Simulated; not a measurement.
# Pb4Al4Rb2, a composed functional: a self-consistent calculation at fixed positions

Program: an electronic-structure code (development build), plane waves with its own PAW datasets. The cell is a crystal's, with a point defect. It was generated, and needn't be a real material.

## Input

Lengths are in Å, energies in eV and positions fractional. Keys for the starting density, mixing and convergence are left out.

```yaml
crystal:
  lattice:
    - [0.04576, 8.978329, 0.135772]
    - [4.515204, 0.02288, -0.032207]
    - [2.309445, 2.17086, -5.741715]
  atoms:
    - { symbol: Pb, position: [0.185696, 0.378163, 0.231808] }
    - { symbol: Pb, position: [0.691312, 0.362808, 0.255798] }
    - { symbol: Al, position: [0.301558, 0.599771, 0.758038] }
    - { symbol: Pb, position: [0.831761, 0.629567, 0.742987] }
    - { symbol: Rb, position: [0.986822, 0.012044, 0.999967] }
    - { symbol: Rb, position: [0.502714, 0.00289, 0.993534] }
    - { symbol: Pb, position: [0.365436, 0.230768, 0.539014] }
    - { symbol: Al, position: [0.888306, 0.24851, 0.498749] }
    - { symbol: Al, position: [0.136974, 0.746414, 0.487509] }
    - { symbol: Al, position: [0.615994, 0.74114, 0.504579] }
kpoints:
  mp_grid: { grid: [2, 4, 3], shift: [0.0, 0.0, 0.5] }
magnetization:
  spin_polarized: false
scf:
  occupations: { method: fermi_dirac }
  lower_state_search: "off"
hamiltonian:
  pseudopotentials: { kind: paw }
  xc: { exchange: { pbe: 0.79, b88: 0.21 }, correlation: lyp }
basis:
  ecutwfc: 420
```

## Result

- Free energy: -56289.3395 eV per cell, -5628.9339 eV per atom (its zero depends on the PAW datasets)
- Energy extrapolated to zero smearing: -56289.2660 eV per cell
- Valence electrons: 86
- k-points at the start of the run: 14
- Spin: not polarised

Electrons near each atom are the smooth valence density's integral over a sphere (radii in Å: Pb 1.40, Al 1.40, Rb 1.40). The spheres may overlap, only waves up to 11 Å⁻¹ are summed, and the values aren't ionic charges.

| Atom | Electrons |
|---|---|
| Pb 1 | 12.41 |
| Pb 2 | 12.40 |
| Al 3 | 2.35 |
| Pb 4 | 12.41 |
| Rb 5 | 7.58 |
| Rb 6 | 7.55 |
| Pb 7 | 12.37 |
| Al 8 | 2.27 |
| Al 9 | 2.24 |
| Al 10 | 2.16 |

Long-wave Fourier components of the smooth valence density, as its integral over the cell times exp(-iG·r), in electrons:

| h k l | d, Å | Re | Im |
|---|---|---|---|
| 1 0 0 | 8.449 | -0.92 | 1.58 |
| 0 0 1 | 5.757 | -2.59 | -6.52 |
| 1 0 1 | 5.749 | 0.46 | 8.25 |
| 2 0 0 | 4.224 | -10.0 | 4.76 |
| 0 1 1 | 4.224 | -9.84 | 13.1 |
| 0 1 0 | 4.183 | -8.88 | -15.4 |
| 1 0 -1 | 4.149 | 11.3 | 3.01 |
| 2 0 1 | 4.139 | -13.3 | -0.46 |
| 1 1 1 | 3.989 | 6.69 | -14.1 |
| 1 -1 0 | 3.939 | 6.70 | -12.7 |
| 1 -1 -1 | 3.598 | -14.2 | 3.33 |
| 1 1 0 | 3.583 | -14.1 | 3.32 |
| 2 1 1 | 3.200 | 23.3 | -0.32 |
| 2 -1 0 | 3.166 | 23.0 | -1.16 |

This state isn't known to be the ground state.
